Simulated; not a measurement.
# F6MgPd, PBE +U: a self-consistent calculation at fixed positions

Program: an electronic-structure code (development build), plane waves with its own PAW datasets. The cell is strained, with displaced atoms. It was generated, and needn't be a real material.

## Input

Lengths are in Å, energies in eV and positions fractional. Keys for the starting density, mixing and convergence are left out.

```yaml
crystal:
  lattice:
    - [2.43838, 4.232516, 0.000761]
    - [-2.484914, 4.259382, -0.002473]
    - [0.018429, -2.831525, 4.439512]
  atoms:
    - { symbol: F, position: [0.287249, 0.55761, 0.780821] }
    - { symbol: F, position: [0.881687, 0.248609, 0.765214] }
    - { symbol: F, position: [0.686262, 0.839733, 0.757232] }
    - { symbol: F, position: [0.729859, 0.376502, 0.183543] }
    - { symbol: F, position: [0.11589, 0.794088, 0.241343] }
    - { symbol: F, position: [0.316007, 0.12286, 0.225443] }
    - { symbol: Mg, position: [0.545347, 0.49836, 0.492887] }
    - { symbol: Pd, position: [0.019309, 0.969596, 0.982148] }
kpoints:
  mp_grid: { grid: [5, 5, 4], shift: [0.0, 0.0, 0.0] }
magnetization:
  spin_polarized: true
scf:
  occupations: { method: fermi_dirac, width: 0.0669 }
hamiltonian:
  pseudopotentials: { kind: paw }
  xc: pbe
  hubbard:
    projectors: all-electron-ortho-atomic
    sites: [{ species: Pd, l: d, u: 1.4, j: 0.87 }]
    double_counting: amf
basis:
  ecutwfc: 420
```

## Result

- Free energy: -13744.0081 eV per cell, -1718.0010 eV per atom (its zero depends on the PAW datasets)
- Energy extrapolated to zero smearing: -13744.0081 eV per cell
- Valence electrons: 70
- k-points at the start of the run: 51
- Spin: collinear, with every site's spin moment under 0.01 μB

Electrons near each atom are the smooth valence density's integral over a sphere (radii in Å: F 0.96, Mg 1.40, Pd 1.40). The spheres may overlap, only waves up to 11 Å⁻¹ are summed, and the values aren't ionic charges.

| Atom | Electrons |
|---|---|
| F 1 | 6.71 |
| F 2 | 6.79 |
| F 3 | 6.92 |
| F 4 | 6.74 |
| F 5 | 6.87 |
| F 6 | 6.94 |
| Mg 7 | 9.82 |
| Pd 8 | 19.87 |

Eigenvalues of the Hubbard occupation matrices (spin up; spin down):

- Pd 8 4d: 0.46 0.48 0.97 0.98 0.98; 0.46 0.48 0.97 0.98 0.98

Long-wave Fourier components of the smooth valence density, as its integral over the cell times exp(-iG·r), in electrons:

| h k l | d, Å | Re | Im |
|---|---|---|---|
| 0 0 1 | 4.439 | 11.9 | 1.74 |
| 0 1 0 | 4.073 | 4.72 | 1.00 |
| 1 1 -1 | 4.046 | 12.2 | 3.22 |
| 1 0 0 | 4.040 | 7.94 | 0.86 |
| 0 1 -1 | 3.602 | 21.6 | 2.97 |
| 1 1 0 | 3.579 | 25.5 | -2.40 |
| 1 0 -1 | 3.574 | 26.7 | -3.86 |
| 0 1 1 | 2.626 | 11.8 | -1.79 |
| 1 1 -2 | 2.620 | 16.2 | -3.08 |
| 1 0 1 | 2.619 | 9.58 | -1.56 |
| 1 2 -1 | 2.466 | -3.90 | -0.84 |
| 1 -1 0 | 2.462 | 10.9 | -5.20 |
| 2 1 -1 | 2.442 | 0.81 | -5.77 |
| 0 1 -2 | 2.263 | 4.70 | 0.23 |

This state isn't known to be the ground state.
